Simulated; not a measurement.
# S2Ta, PBE: a self-consistent calculation at fixed positions

Program: an electronic-structure code (development build), plane waves with its own PAW datasets. The cell is a known structure type with other elements put in, at an estimated volume. It was generated, and needn't be a real material.

## Input

Lengths are in Å, energies in eV and positions fractional. Keys for the starting density, mixing and convergence are left out.

```yaml
crystal:
  lattice:
    - [3.244751, 0.0, 0.0]
    - [-1.622376, 2.810038, 0.0]
    - [0.0, -1.873355, 6.045159]
  atoms:
    - { symbol: S, position: [0.25, 0.5, 0.75] }
    - { symbol: S, position: [0.75, 0.5, 0.25] }
    - { symbol: Ta, position: [0.0, 0.0, 0.0] }
kpoints:
  mp_grid: { grid: [6, 7, 3], shift: [0.0, 0.0, 0.5] }
magnetization:
  spin_polarized: false
scf:
  occupations: { method: fermi_dirac }
  lower_state_search: "off"
hamiltonian:
  pseudopotentials: { kind: paw }
  xc: pbe
basis:
  ecutwfc: 420
```

## Result

- Free energy: -11739.2381 eV per cell, -3913.0794 eV per atom (its zero depends on the PAW datasets)
- Energy extrapolated to zero smearing: -11739.2112 eV per cell
- Valence electrons: 25
- k-points at the start of the run: 64
- Spin: not polarised

Electrons near each atom are the smooth valence density's integral over a sphere (radii in Å: S 1.32, Ta 1.40). The spheres may overlap, only waves up to 11 Å⁻¹ are summed, and the values aren't ionic charges.

| Atom | Electrons |
|---|---|
| S 1 | 5.59 |
| S 2 | 5.59 |
| Ta 3 | 11.57 |

Long-wave Fourier components of the smooth valence density, as its integral over the cell times exp(-iG·r), in electrons:

| h k l | d, Å | Re | Im |
|---|---|---|---|
| 0 0 1 | 6.045 | 10.7 | 0.00 |
| 0 0 2 | 3.023 | 1.25 | 0.00 |
| 0 1 -1 | 2.777 | 5.96 | 0.00 |
| 1 0 0 | 2.777 | 5.96 | 0.00 |
| 1 -1 0 | 2.777 | 5.96 | 0.00 |
| 0 1 0 | 2.684 | 1.43 | 0.00 |
| 1 0 -1 | 2.684 | 1.43 | 0.00 |
| 1 -1 1 | 2.684 | 1.42 | 0.00 |
| 0 1 -2 | 2.389 | 7.93 | 0.00 |
| 1 0 1 | 2.389 | 7.94 | 0.00 |
| 1 -1 -1 | 2.389 | 7.94 | 0.00 |
| 0 1 1 | 2.221 | 4.10 | 0.00 |
| 1 0 -2 | 2.221 | 4.10 | 0.00 |
| 1 -1 2 | 2.221 | 4.10 | 0.00 |

This state isn't known to be the ground state.
